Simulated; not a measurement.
# AgLa, r2SCAN: a self-consistent calculation at fixed positions

Program: an electronic-structure code (development build), plane waves with its own PAW datasets. The cell is a known structure type with other elements put in, then strained and with its atoms displaced. It was generated, and needn't be a real material.

## Input

Lengths are in Å, energies in eV and positions fractional. Keys for the starting density, mixing and convergence are left out.

```yaml
crystal:
  lattice:
    - [3.76389, -0.040228, -0.000435]
    - [-0.040228, 3.824789, -0.019106]
    - [-0.000435, -0.019106, 3.892129]
  atoms:
    - { symbol: Ag, position: [0.994892, 0.006127, 0.992883] }
    - { symbol: La, position: [0.49799, 0.494112, 0.495946] }
kpoints:
  mp_grid: { grid: [5, 5, 5], shift: [0.5, 0.5, 0.0] }
magnetization:
  spin_polarized: false
scf:
  occupations: { method: fermi_dirac, width: 0.0106 }
  lower_state_search: "off"
hamiltonian:
  pseudopotentials: { kind: paw }
  xc: r2scan
basis:
  ecutwfc: 500
```

## Result

- Free energy: -13869.1245 eV per cell, -6934.5622 eV per atom (its zero depends on the PAW datasets)
- Energy extrapolated to zero smearing: -13869.1241 eV per cell
- Valence electrons: 30
- k-points at the start of the run: 63
- Spin: not polarised

Electrons near each atom are the smooth valence density's integral over a sphere (radii in Å: Ag 1.40, La 1.40). The spheres may overlap, only waves up to 11 Å⁻¹ are summed, and the values aren't ionic charges.

| Atom | Electrons |
|---|---|
| Ag 1 | 18.11 |
| La 2 | 8.16 |

Long-wave Fourier components of the smooth valence density, as its integral over the cell times exp(-iG·r), in electrons:

| h k l | d, Å | Re | Im |
|---|---|---|---|
| 0 0 1 | 3.892 | 9.11 | 0.52 |
| 0 1 0 | 3.824 | 9.11 | -0.78 |
| 1 0 0 | 3.763 | 9.13 | 0.40 |
| 0 1 -1 | 2.741 | 15.0 | -0.94 |
| 0 1 1 | 2.714 | 14.9 | 0.28 |
| 1 -1 0 | 2.711 | 14.9 | 0.74 |
| 1 0 -1 | 2.706 | 14.9 | -0.19 |
| 1 0 1 | 2.705 | 14.8 | 1.02 |
| 1 1 0 | 2.654 | 14.5 | 0.08 |
| 1 -1 1 | 2.232 | 7.28 | 1.09 |
| 1 -1 -1 | 2.218 | 7.31 | 0.35 |
| 1 1 -1 | 2.200 | 7.26 | -0.53 |
| 1 1 1 | 2.186 | 7.24 | 0.20 |
| 0 0 2 | 1.946 | 9.18 | 0.78 |

This state isn't known to be the ground state.
